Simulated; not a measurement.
# N2Sm4S3, PBE: a self-consistent calculation at fixed positions

Program: an electronic-structure code (development build), plane waves with its own PAW datasets. The cell is strained, with displaced atoms. It was generated, and needn't be a real material.

## Input

Lengths are in Å, energies in eV and positions fractional. Keys for the starting density, mixing and convergence are left out.

```yaml
crystal:
  lattice:
    - [0.037394, 3.852279, 0.021961]
    - [6.469514, -1.863205, -0.018108]
    - [0.185712, 1.883921, -7.740268]
  atoms:
    - { symbol: "N", position: [0.271952, 0.929718, 0.356281], spin: 0.0 }
    - { symbol: "N", position: [0.704625, 0.074778, 0.632351], spin: 0.0 }
    - { symbol: Sm, position: [0.283809, 0.727792, 0.149945], spin: 5.0 }
    - { symbol: Sm, position: [0.67942, 0.272563, 0.85818], spin: 5.0 }
    - { symbol: S, position: [0.396424, 0.569135, 0.79169], spin: 0.0 }
    - { symbol: S, position: [0.626699, 0.440976, 0.220922], spin: 0.0 }
    - { symbol: S, position: [0.9987, 0.995405, 0.002684], spin: 0.0 }
    - { symbol: Sm, position: [0.098552, 0.869258, 0.641992], spin: 5.0 }
    - { symbol: Sm, position: [0.882745, 0.130669, 0.338005], spin: 5.0 }
kpoints:
  mp_grid: { grid: [5, 3, 3], shift: [0.0, 0.0, 0.5] }
magnetization:
  spin_polarized: true
scf:
  occupations: { method: cold, width: 0.0193 }
hamiltonian:
  pseudopotentials: { kind: paw }
  xc: pbe
basis:
  ecutwfc: 420
```

## Result

- Free energy: -36466.1132 eV per cell, -4051.7904 eV per atom (its zero depends on the PAW datasets)
- Energy extrapolated to zero smearing: -36466.1135 eV per cell
- Valence electrons: 92
- k-points at the start of the run: 23
- Spin: collinear
- Total spin moment of the cell: about 20.0 μB

Electrons near each atom are the smooth valence density's integral over a sphere (radii in Å: N 1.02, Sm 1.40, S 1.32). The spheres may overlap, only waves up to 11 Å⁻¹ are summed, and the values aren't ionic charges. The spin moments are the program's own, from other spheres that don't overlap.

| Atom | Electrons | Spin moment, μB |
|---|---|---|
| N 1 | 4.94 | -0.31 |
| N 2 | 4.85 | -0.34 |
| Sm 3 | 13.93 | 4.90 |
| Sm 4 | 13.83 | 5.01 |
| S 5 | 5.40 | -0.12 |
| S 6 | 5.41 | -0.12 |
| S 7 | 5.47 | -0.12 |
| Sm 8 | 13.85 | 4.96 |
| Sm 9 | 13.87 | 4.98 |

Long-wave Fourier components of the smooth valence density, as its integral over the cell times exp(-iG·r), in electrons:

| h k l | d, Å | Re | Im |
|---|---|---|---|
| 0 0 1 | 7.751 | 2.41 | -1.89 |
| 0 1 0 | 6.486 | 19.0 | 0.34 |
| 0 1 1 | 5.031 | -10.2 | -1.60 |
| 0 1 -1 | 4.919 | -18.5 | -0.15 |
| 0 0 2 | 3.875 | -17.1 | -0.32 |
| 1 0 0 | 3.614 | 5.77 | 0.47 |
| 1 0 1 | 3.607 | -15.9 | -2.56 |
| 1 -1 0 | 3.588 | -14.9 | -2.65 |
| 1 -1 1 | 3.560 | 8.11 | 1.68 |
| 0 1 2 | 3.361 | 30.8 | -0.63 |
| 0 1 -2 | 3.294 | -23.0 | 1.59 |
| 0 2 0 | 3.243 | -7.31 | -0.17 |
| 1 0 -1 | 3.021 | -2.56 | 1.93 |
| 1 -1 -1 | 3.018 | -15.5 | -1.83 |

This state isn't known to be the ground state. An open f shell has many self-consistent states, and a run often ends in a higher one.
